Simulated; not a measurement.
# Ag3Ce3, PBE: a self-consistent calculation at fixed positions

Program: an electronic-structure code (development build), plane waves with its own PAW datasets. The cell is a slab in vacuum. It was generated, and needn't be a real material.

## Input

Lengths are in Å, energies in eV and positions fractional. Keys for the starting density, mixing and convergence are left out.

```yaml
crystal:
  lattice:
    - [3.765172, 0.0, 0.0]
    - [0.028005, 3.771433, 0.0]
    - [0.0, 0.0, 21.704794]
  atoms:
    - { symbol: Ag, position: [0.975128, 0.002974, 0.041721], spin: 0.0 }
    - { symbol: Ag, position: [0.972739, 0.012253, 0.211661], spin: 0.0 }
    - { symbol: Ag, position: [0.968333, 0.041297, 0.3867], spin: 0.0 }
    - { symbol: Ce, position: [0.50506, 0.507923, 0.129537], spin: 1.0 }
    - { symbol: Ce, position: [0.477245, 0.530553, 0.301146], spin: 1.0 }
    - { symbol: Ce, position: [0.461759, 0.567647, 0.471817], spin: 1.0 }
kpoints:
  mp_grid: { grid: [5, 5, 1], shift: [0.0, 0.5, 0.0] }
magnetization:
  spin_polarized: true
scf:
  occupations: { method: gaussian, width: 0.2217 }
hamiltonian:
  pseudopotentials: { kind: paw }
  xc: pbe
basis:
  ecutwfc: 420
```

## Result

- Free energy: -42497.3444 eV per cell, -7082.8907 eV per atom (its zero depends on the PAW datasets)
- Energy extrapolated to zero smearing: -42497.0496 eV per cell
- Valence electrons: 93
- k-points at the start of the run: 13
- Spin: collinear
- Total spin moment of the cell: about 4.1 μB

Electrons near each atom are the smooth valence density's integral over a sphere (radii in Å: Ag 1.40, Ce 1.40). The spheres may overlap, only waves up to 11 Å⁻¹ are summed, and the values aren't ionic charges. The spin moments are the program's own, from other spheres that don't overlap.

| Atom | Electrons | Spin moment, μB |
|---|---|---|
| Ag 1 | 17.95 | 0.02 |
| Ag 2 | 18.10 | 0.03 |
| Ag 3 | 18.10 | 0.01 |
| Ce 4 | 9.30 | 1.08 |
| Ce 5 | 9.30 | 1.01 |
| Ce 6 | 9.31 | 1.24 |

Long-wave Fourier components of the smooth valence density, as its integral over the cell times exp(-iG·r), in electrons:

| h k l | d, Å | Re | Im |
|---|---|---|---|
| 0 0 1 | 21.705 | 1.24 | -57.2 |
| 0 0 2 | 10.852 | 3.17 | -0.03 |
| 0 0 3 | 7.235 | 2.23 | -20.0 |
| 0 0 4 | 5.426 | 2.20 | 2.58 |
| 0 0 5 | 4.341 | 16.3 | -13.9 |
| 0 1 0 | 3.771 | 25.1 | -1.07 |
| 1 0 0 | 3.765 | 24.5 | 5.47 |
| 0 1 1 | 3.716 | 8.16 | -16.0 |
| 0 1 -1 | 3.716 | 11.7 | 15.3 |
| 1 0 1 | 3.710 | 13.8 | -13.0 |
| 1 0 -1 | 3.710 | 6.02 | 17.8 |
| 0 0 6 | 3.618 | -1.88 | -24.3 |
| 0 1 2 | 3.562 | 3.43 | 1.85 |
| 0 1 -2 | 3.562 | 0.03 | 1.19 |

A later search on this cell and these settings reached a state 1.2 meV per atom lower, so the state above isn't the ground state. An open f shell has many self-consistent states, and a run often ends in a higher one.
